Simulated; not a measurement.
# B4Ir4Eu2, PBE: a self-consistent calculation at fixed positions

Program: an electronic-structure code (development build), plane waves with its own PAW datasets. The cell is strained, with displaced atoms. It was generated, and needn't be a real material.

## Input

Lengths are in Å, energies in eV and positions fractional. Keys for the starting density, mixing and convergence are left out.

```yaml
crystal:
  lattice:
    - [0.004742, 4.68698, 3.09645]
    - [-0.068556, -4.608306, 2.974226]
    - [5.513954, 0.002525, -3.091958]
  atoms:
    - { symbol: B, position: [0.656955, 0.729069, 0.254749] }
    - { symbol: B, position: [0.073463, 0.405177, 0.257919] }
    - { symbol: B, position: [0.367145, 0.251429, 0.770183] }
    - { symbol: B, position: [0.920215, 0.548902, 0.744451] }
    - { symbol: Ir, position: [0.716664, 0.520063, 0.010964] }
    - { symbol: Ir, position: [0.977556, 0.708585, 0.474862] }
    - { symbol: Ir, position: [0.217718, 0.464307, 0.999547] }
    - { symbol: Ir, position: [0.949701, 0.245215, 0.433617] }
    - { symbol: Eu, position: [0.39331, 0.136886, 0.261357] }
    - { symbol: Eu, position: [0.607705, 0.807783, 0.704513] }
kpoints:
  mp_grid: { grid: [4, 4, 4], shift: [0.5, 0.5, 0.5] }
magnetization:
  spin_polarized: false
scf:
  occupations: { method: fermi_dirac }
  lower_state_search: "off"
hamiltonian:
  pseudopotentials: { kind: paw }
  xc: pbe
basis:
  ecutwfc: 420
```

## Result

- Free energy: -65886.1371 eV per cell, -6588.6137 eV per atom (its zero depends on the PAW datasets)
- Energy extrapolated to zero smearing: -65885.2955 eV per cell
- Valence electrons: 114
- k-points at the start of the run: 32
- Spin: not polarised

Electrons near each atom are the smooth valence density's integral over a sphere (radii in Å: B 1.15, Ir 1.40, Eu 1.40). The spheres may overlap, only waves up to 11 Å⁻¹ are summed, and the values aren't ionic charges.

| Atom | Electrons |
|---|---|
| B 1 | 3.60 |
| B 2 | 3.86 |
| B 3 | 3.29 |
| B 4 | 2.82 |
| Ir 5 | 16.77 |
| Ir 6 | 16.46 |
| Ir 7 | 16.29 |
| Ir 8 | 16.60 |
| Eu 9 | 14.83 |
| Eu 10 | 14.79 |

Long-wave Fourier components of the smooth valence density, as its integral over the cell times exp(-iG·r), in electrons:

| h k l | d, Å | Re | Im |
|---|---|---|---|
| 0 0 1 | 5.481 | -3.53 | -9.61 |
| 1 0 -1 | 4.672 | -10.2 | -0.80 |
| 1 -1 0 | 4.646 | 3.88 | -0.45 |
| 1 0 0 | 4.640 | 6.96 | 6.42 |
| 0 1 -1 | 4.610 | -2.76 | -2.10 |
| 0 1 0 | 4.520 | -20.4 | -0.05 |
| 1 -1 1 | 3.572 | -6.69 | 3.97 |
| 1 -1 -1 | 3.517 | 21.9 | -4.87 |
| 1 1 -1 | 3.034 | -1.03 | -0.67 |
| 0 1 -2 | 2.992 | -39.0 | 1.81 |
| 1 0 -2 | 2.991 | 25.5 | -9.17 |
| 1 0 1 | 2.966 | -24.5 | -10.7 |
| 0 1 1 | 2.918 | -34.6 | -5.51 |
| 0 0 2 | 2.740 | 11.6 | 5.28 |

This state isn't known to be the ground state.
